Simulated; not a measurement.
# Si4Hf4Te4, r2SCAN: a self-consistent calculation at fixed positions

Program: an electronic-structure code (development build), plane waves with its own PAW datasets. The cell is a crystal's, with a point defect. It was generated, and needn't be a real material.

## Input

Lengths are in Å, energies in eV and positions fractional. Keys for the starting density, mixing and convergence are left out.

```yaml
crystal:
  lattice:
    - [7.44869, 0.012985, 0.030853]
    - [0.006492, 3.691451, -0.010617]
    - [0.040899, -0.028148, 9.915238]
  atoms:
    - { symbol: Si, position: [0.001958, 0.493093, 0.221467] }
    - { symbol: Hf, position: [0.503218, 0.499644, 0.212908] }
    - { symbol: Hf, position: [0.251091, 0.998681, 0.782511] }
    - { symbol: Hf, position: [0.749802, 0.002257, 0.78468] }
    - { symbol: Si, position: [0.003193, 0.007671, 0.001446] }
    - { symbol: Hf, position: [0.49906, 0.008669, 0.001784] }
    - { symbol: Si, position: [0.253806, 0.495103, 0.004347] }
    - { symbol: Si, position: [0.757466, 0.502818, 0.001118] }
    - { symbol: Te, position: [0.998019, 0.5111, 0.644596] }
    - { symbol: Te, position: [0.502925, 0.498061, 0.64744] }
    - { symbol: Te, position: [0.251106, 0.018325, 0.354363] }
    - { symbol: Te, position: [0.751563, 0.006505, 0.353641] }
kpoints:
  mp_grid: { grid: [3, 5, 2], shift: [0.0, 0.5, 0.0] }
magnetization:
  spin_polarized: false
scf:
  occupations: { method: fermi_dirac, width: 0.089 }
  lower_state_search: "off"
hamiltonian:
  pseudopotentials: { kind: paw }
  xc: r2scan
basis:
  ecutwfc: 500
```

## Result

- Free energy: -93470.3435 eV per cell, -7789.1953 eV per atom (its zero depends on the PAW datasets)
- Energy extrapolated to zero smearing: -93470.2778 eV per cell
- Valence electrons: 184
- k-points at the start of the run: 16
- Spin: not polarised

Electrons near each atom are the smooth valence density's integral over a sphere (radii in Å: Si 1.40, Hf 1.40, Te 1.40). The spheres may overlap, only waves up to 11 Å⁻¹ are summed, and the values aren't ionic charges.

| Atom | Electrons |
|---|---|
| Si 1 | 2.94 |
| Hf 2 | 24.05 |
| Hf 3 | 23.94 |
| Hf 4 | 23.97 |
| Si 5 | 3.29 |
| Hf 6 | 24.40 |
| Si 7 | 3.58 |
| Si 8 | 3.55 |
| Te 9 | 14.22 |
| Te 10 | 14.24 |
| Te 11 | 14.13 |
| Te 12 | 14.13 |

Long-wave Fourier components of the smooth valence density, as the integral over the cell of the density times exp(-iG·r), in electrons:

| h k l | d, Å | Re | Im |
|---|---|---|---|
| 0 0 1 | 9.915 | 15.7 | 20.5 |
| 1 0 0 | 7.449 | -41.7 | 0.69 |
| 1 0 1 | 5.979 | -25.2 | 19.5 |
| 1 0 -1 | 5.932 | -25.4 | -19.5 |
| 0 0 2 | 4.957 | -45.6 | 6.68 |
| 1 0 2 | 4.143 | -1.61 | 8.34 |
| 1 0 -2 | 4.111 | -1.53 | -9.29 |
| 2 0 0 | 3.724 | 0.03 | 0.05 |
| 0 1 0 | 3.691 | 35.6 | -2.50 |
| 2 0 1 | 3.496 | 13.5 | -23.4 |
| 2 0 -1 | 3.477 | 14.7 | 23.5 |
| 0 1 -1 | 3.466 | 22.6 | -23.7 |
| 0 1 1 | 3.453 | 19.0 | 22.5 |
| 1 1 0 | 3.312 | -0.51 | 1.05 |

This state isn't known to be the ground state.
